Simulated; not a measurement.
# La2Ge4Si2Li, r2SCAN: a self-consistent calculation at fixed positions

Program: an electronic-structure code (development build), plane waves with its own PAW datasets. The cell is disordered. It was generated, and needn't be a real material.

## Input

Lengths are in Å, energies in eV and positions fractional. Keys for the starting density, mixing and convergence are left out.

```yaml
crystal:
  lattice:
    - [6.146525, 0.679888, 1.644854]
    - [-0.17753, 5.788982, 1.63586]
    - [0.67314, -0.228256, 5.884383]
  atoms:
    - { symbol: La, position: [0.044981, 0.711642, 0.51036] }
    - { symbol: La, position: [0.628308, 0.579682, 0.13309] }
    - { symbol: Ge, position: [0.994815, 0.254759, 0.377957] }
    - { symbol: Ge, position: [0.005602, 0.204767, 0.953952] }
    - { symbol: Ge, position: [0.166031, 0.662991, 0.975457] }
    - { symbol: Ge, position: [0.65975, 0.064423, 0.379044] }
    - { symbol: Si, position: [0.352784, 0.269291, 0.023909] }
    - { symbol: Si, position: [0.540465, 0.682287, 0.642181] }
    - { symbol: Li, position: [0.71789, 0.071916, 0.801376] }
kpoints:
  mp_grid: { grid: [3, 3, 4], shift: [0.0, 0.0, 0.0] }
magnetization:
  spin_polarized: false
scf:
  occupations: { method: gaussian, width: 0.1004 }
  lower_state_search: "off"
hamiltonian:
  pseudopotentials: { kind: paw }
  xc: r2scan
basis:
  ecutwfc: 500
```

## Result

- Free energy: -31225.0613 eV per cell, -3469.4513 eV per atom (its zero depends on the PAW datasets)
- Energy extrapolated to zero smearing: -31225.0465 eV per cell
- Valence electrons: 89
- k-points at the start of the run: 19
- Spin: not polarised

Electrons near each atom are the smooth valence density's integral over a sphere (radii in Å: La 1.40, Ge 1.40, Si 1.40, Li 1.40). The spheres may overlap, only waves up to 11 Å⁻¹ are summed, and the values aren't ionic charges.

| Atom | Electrons |
|---|---|
| La 1 | 8.25 |
| La 2 | 8.26 |
| Ge 3 | 13.09 |
| Ge 4 | 12.93 |
| Ge 5 | 13.03 |
| Ge 6 | 12.95 |
| Si 7 | 3.26 |
| Si 8 | 3.29 |
| Li 9 | 2.84 |

Long-wave Fourier components of the smooth valence density, as its integral over the cell times exp(-iG·r), in electrons:

| h k l | d, Å | Re | Im |
|---|---|---|---|
| 1 0 0 | 5.956 | 21.7 | 4.27 |
| 0 1 0 | 5.844 | -0.26 | -8.36 |
| 0 0 1 | 5.426 | 5.32 | -12.7 |
| 1 0 1 | 4.931 | 13.1 | -12.0 |
| 0 1 1 | 4.424 | -20.3 | 1.12 |
| 1 1 0 | 4.319 | 7.74 | 0.48 |
| 1 1 1 | 4.287 | 5.14 | -4.81 |
| 1 -1 0 | 4.038 | -13.3 | 23.4 |
| 0 1 -1 | 3.642 | -2.71 | 5.62 |
| 1 0 -1 | 3.467 | -3.60 | -14.9 |
| 1 -1 1 | 3.402 | 10.2 | 1.64 |
| 1 -1 -1 | 3.098 | -0.71 | -1.55 |
| 2 0 1 | 3.091 | -10.4 | -4.87 |
| 2 0 0 | 2.978 | 12.6 | -23.4 |

This state isn't known to be the ground state.
